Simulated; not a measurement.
# BaH6Se8, a composed functional: a self-consistent calculation at fixed positions

Program: an electronic-structure code (development build), plane waves with its own PAW datasets. The cell is a known structure type with other elements put in, then strained and with its atoms displaced. It was generated, and needn't be a real material.

## Input

Lengths are in Å, energies in eV and positions fractional. Keys for the starting density, mixing and convergence are left out.

```yaml
crystal:
  lattice:
    - [6.631056, 0.06345, -0.209315]
    - [0.290651, 6.641969, -0.197187]
    - [-0.072157, -0.046437, 6.842706]
  atoms:
    - { symbol: Ba, position: [0.030322, 0.022027, 0.008777] }
    - { symbol: H, position: [0.298085, 0.539289, 0.423368] }
    - { symbol: H, position: [0.728031, 0.419937, 0.596232] }
    - { symbol: H, position: [0.382695, 0.209349, 0.590888] }
    - { symbol: H, position: [0.553637, 0.81617, 0.429947] }
    - { symbol: H, position: [0.574725, 0.418885, 0.199549] }
    - { symbol: H, position: [0.407785, 0.592392, 0.754465] }
    - { symbol: Se, position: [0.14132, 0.380582, 0.695667] }
    - { symbol: Se, position: [0.918511, 0.598693, 0.276447] }
    - { symbol: Se, position: [0.204439, 0.292618, 0.255348] }
    - { symbol: Se, position: [0.745, 0.766695, 0.749285] }
    - { symbol: Se, position: [0.449012, 0.701764, 0.106952] }
    - { symbol: Se, position: [0.629417, 0.187841, 0.888157] }
    - { symbol: Se, position: [0.749558, 0.153776, 0.418119] }
    - { symbol: Se, position: [0.256647, 0.877607, 0.617131] }
kpoints:
  mp_grid: { grid: [3, 3, 3], shift: [0.0, 0.5, 0.5] }
magnetization:
  spin_polarized: false
scf:
  occupations: { method: fermi_dirac }
  lower_state_search: "off"
hamiltonian:
  pseudopotentials: { kind: paw }
  xc: { exchange: r2scan, correlation: pbesol }
basis:
  ecutwfc: 500
```

## Result

- Free energy: -49930.5525 eV per cell, -3328.7035 eV per atom (its zero depends on the PAW datasets)
- Energy extrapolated to zero smearing: -49930.3616 eV per cell
- Valence electrons: 144
- k-points at the start of the run: 14
- Spin: not polarised

Electrons near each atom are the smooth valence density's integral over a sphere (radii in Å: Ba 1.40, H 0.66, Se 1.40). The spheres may overlap, only waves up to 11 Å⁻¹ are summed, and the values aren't ionic charges.

| Atom | Electrons |
|---|---|
| Ba 1 | 7.47 |
| H 2 | 0.42 |
| H 3 | 0.43 |
| H 4 | 0.44 |
| H 5 | 0.41 |
| H 6 | 0.42 |
| H 7 | 0.42 |
| Se 8 | 14.68 |
| Se 9 | 14.65 |
| Se 10 | 14.85 |
| Se 11 | 14.63 |
| Se 12 | 14.65 |
| Se 13 | 14.75 |
| Se 14 | 14.64 |
| Se 15 | 14.69 |

Long-wave Fourier components of the smooth valence density, as its integral over the cell times exp(-iG·r), in electrons:

| h k l | d, Å | Re | Im |
|---|---|---|---|
| 0 0 1 | 6.833 | -3.85 | 2.21 |
| 0 1 0 | 6.638 | 0.15 | -3.77 |
| 1 0 0 | 6.620 | 5.18 | 0.67 |
| 1 0 -1 | 4.853 | -11.3 | 10.9 |
| 0 1 -1 | 4.846 | 4.28 | -10.2 |
| 1 1 0 | 4.816 | -13.1 | 0.97 |
| 0 1 1 | 4.681 | -6.75 | 19.1 |
| 1 0 1 | 4.662 | -17.2 | -2.03 |
| 1 -1 0 | 4.568 | -6.89 | 16.7 |
| 1 1 -1 | 4.041 | 11.9 | -0.45 |
| 1 1 1 | 3.839 | 1.03 | -1.07 |
| 1 -1 -1 | 3.805 | 9.67 | 4.38 |
| 1 -1 1 | 3.791 | 13.6 | 2.54 |
| 0 0 2 | 3.417 | -27.2 | -5.22 |

This state isn't known to be the ground state.
